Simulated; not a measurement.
# O4Cl2Cd2Bi2, a composed functional: a self-consistent calculation at fixed positions

Program: an electronic-structure code (development build), plane waves with its own PAW datasets. The cell is a known structure type with other elements put in, at an estimated volume, with no exact symmetry. It was generated, and needn't be a real material.

## Input

Lengths are in Å, energies in eV and positions fractional. Keys for the starting density, mixing and convergence are left out.

```yaml
crystal:
  lattice:
    - [7.2925814, 0.21007379, 0.27073893]
    - [0.11461115, 4.14938253, 0.06104509]
    - [-0.95209968, 0.054022, 5.81915225]
  atoms:
    - { symbol: O, position: [0.860939, 0.260174, 0.499486] }
    - { symbol: O, position: [0.141407, 0.744665, 0.491408] }
    - { symbol: O, position: [0.402011, 0.259393, 0.556105] }
    - { symbol: O, position: [0.594857, 0.737951, 0.453399] }
    - { symbol: Cl, position: [0.824246, 0.745564, 0.031299] }
    - { symbol: Cl, position: [0.18699, 0.229494, 0.976326] }
    - { symbol: Cd, position: [0.924052, 0.741969, 0.661674] }
    - { symbol: Cd, position: [0.09578, 0.237912, 0.328149] }
    - { symbol: Bi, position: [0.60663, 0.248852, 0.315184] }
    - { symbol: Bi, position: [0.416184, 0.747882, 0.689687] }
kpoints:
  mp_grid: { grid: [3, 4, 3], shift: [0.0, 0.0, 0.0] }
magnetization:
  spin_polarized: false
scf:
  occupations: { method: fermi_dirac, width: 0.0405 }
  lower_state_search: "off"
hamiltonian:
  pseudopotentials: { kind: paw }
  xc: { exchange: r2scan, correlation: pbe }
basis:
  ecutwfc: 500
```

## Result

- Free energy: -45798.7008 eV per cell, -4579.8701 eV per atom (its zero depends on the PAW datasets)
- Energy extrapolated to zero smearing: -45798.7008 eV per cell
- Valence electrons: 108
- k-points at the start of the run: 19
- Spin: not polarised

Electrons near each atom are the smooth valence density's integral over a sphere (radii in Å: O 0.95, Cl 1.28, Cd 1.40, Bi 1.40). The spheres may overlap, only waves up to 11 Å⁻¹ are summed, and the values aren't ionic charges.

| Atom | Electrons |
|---|---|
| O 1 | 5.78 |
| O 2 | 5.76 |
| O 3 | 5.77 |
| O 4 | 5.82 |
| Cl 5 | 6.31 |
| Cl 6 | 6.36 |
| Cd 7 | 18.89 |
| Cd 8 | 18.89 |
| Bi 9 | 12.88 |
| Bi 10 | 12.90 |

Long-wave Fourier components of the smooth valence density, as its integral over the cell times exp(-iG·r), in electrons:

| h k l | d, Å | Re | Im |
|---|---|---|---|
| 1 0 0 | 7.231 | 13.2 | -0.81 |
| 0 0 1 | 5.849 | -37.2 | -0.71 |
| 1 0 -1 | 4.856 | -1.46 | 0.69 |
| 1 0 1 | 4.291 | -1.85 | -1.35 |
| 0 1 0 | 4.143 | -0.38 | 0.06 |
| 1 1 0 | 3.691 | -10.2 | -1.26 |
| 2 0 0 | 3.615 | 16.6 | -2.21 |
| 1 -1 0 | 3.506 | 11.3 | -2.07 |
| 0 1 1 | 3.424 | -35.4 | -2.30 |
| 0 1 -1 | 3.339 | 37.6 | 0.98 |
| 2 0 -1 | 3.264 | 22.7 | -3.71 |
| 1 1 -1 | 3.180 | 4.36 | 0.07 |
| 1 -1 -1 | 3.124 | -4.18 | 2.22 |
| 1 1 1 | 3.066 | -15.2 | -1.30 |

This state isn't known to be the ground state.
